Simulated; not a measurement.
# Fe4C4O12, PBE +U: a self-consistent calculation at fixed positions

Program: an electronic-structure code (development build), plane waves with its own PAW datasets. The cell matches entry 9016154 of the Crystallography Open Database, at 1.022 times its volume per atom.

## Input

Lengths are in Å, energies in eV and positions fractional. Keys for the starting density, mixing and convergence are left out.

```yaml
crystal:
  lattice:
    - [2.18933908, -1.26400918, 8.41611877]
    - [-2.18933908, 1.26401926, 4.20805939]
    - [2.18933908, 3.79204769, 0.0]
  atoms:
    - { symbol: Fe, position: [0.0, 0.0, 0.0] }
    - { symbol: Fe, position: [0.5, 0.0, 0.5] }
    - { symbol: Fe, position: [0.0, 0.5, 0.5] }
    - { symbol: Fe, position: [0.5, 0.5, 0.0] }
    - { symbol: C, position: [0.25, 0.25, 0.0] }
    - { symbol: C, position: [0.75, 0.25, 0.5] }
    - { symbol: C, position: [0.25, 0.75, 0.5] }
    - { symbol: C, position: [0.75, 0.75, 0.0] }
    - { symbol: O, position: [0.39435, 0.9613, 0.14435] }
    - { symbol: O, position: [0.89435, 0.9613, 0.64435] }
    - { symbol: O, position: [0.10565, 0.5387, 0.14435] }
    - { symbol: O, position: [0.60565, 0.5387, 0.64435] }
    - { symbol: O, position: [0.25, 0.25, 0.7113] }
    - { symbol: O, position: [0.75, 0.25, 0.2113] }
    - { symbol: O, position: [0.10565, 0.0387, 0.35565] }
    - { symbol: O, position: [0.60565, 0.0387, 0.85565] }
    - { symbol: O, position: [0.39435, 0.4613, 0.35565] }
    - { symbol: O, position: [0.89435, 0.4613, 0.85565] }
    - { symbol: O, position: [0.25, 0.75, 0.7887] }
    - { symbol: O, position: [0.75, 0.75, 0.2887] }
kpoints:
  mp_grid: { grid: [3, 5, 4], shift: [0.0, 0.5, 0.5] }
magnetization:
  spin_polarized: true
scf:
  occupations: { method: fermi_dirac, width: 0.0815 }
hamiltonian:
  pseudopotentials: { kind: paw }
  xc: pbe
  hubbard: { projectors: atomic, sites: [{ species: Fe, l: d, u_eff: 3.56 }] }
basis:
  ecutwfc: 420
```

## Result

- Free energy: -25714.6275 eV per cell, -1285.7314 eV per atom (its zero depends on the PAW datasets)
- Energy extrapolated to zero smearing: -25714.6275 eV per cell
- Valence electrons: 152
- k-points at the start of the run: 16
- Spin: collinear, with every site's spin moment under 0.01 μB

Electrons near each atom are the smooth valence density's integral over a sphere (radii in Å: Fe 1.40, C 1.06, O 0.95). The spheres may overlap, only waves up to 11 Å⁻¹ are summed, and the values aren't ionic charges.

| Atom | Electrons |
|---|---|
| Fe 1 | 17.38 |
| Fe 2 | 17.38 |
| Fe 3 | 17.38 |
| Fe 4 | 17.38 |
| C 5 | 6.28 |
| C 6 | 6.28 |
| C 7 | 6.28 |
| C 8 | 6.28 |
| O 9 | 6.13 |
| O 10 | 6.13 |
| O 11 | 6.13 |
| O 12 | 6.13 |
| O 13 | 6.13 |
| O 14 | 6.13 |
| O 15 | 6.13 |
| O 16 | 6.13 |
| O 17 | 6.13 |
| O 18 | 6.13 |
| O 19 | 6.13 |
| O 20 | 6.13 |

Long-wave Fourier components of the smooth valence density, as its integral over the cell times exp(-iG·r), in electrons:

| h k l | d, Å | Re | Im |
|---|---|---|---|
| 1 1 1 | 3.251 | 29.3 | 0.00 |
| 1 1 -1 | 3.251 | 29.3 | 0.00 |
| 2 0 0 | 3.251 | 29.3 | 0.00 |
| 2 2 0 | 2.426 | 54.0 | 0.00 |
| 3 1 -1 | 2.426 | 54.0 | 0.00 |
| 3 1 1 | 2.426 | 54.0 | 0.00 |
| 0 0 2 | 2.189 | 23.5 | 0.00 |
| 1 -1 1 | 2.189 | 23.5 | 0.00 |
| 1 -1 -1 | 2.189 | 23.5 | 0.00 |
| 4 2 0 | 2.104 | -8.43 | 0.00 |
| 1 2 -1 | 1.942 | 28.2 | 0.00 |
| 1 2 1 | 1.942 | -28.2 | 0.00 |
| 2 1 2 | 1.942 | 28.2 | 0.00 |
| 2 1 -2 | 1.942 | -28.2 | 0.00 |

This state isn't known to be the ground state.
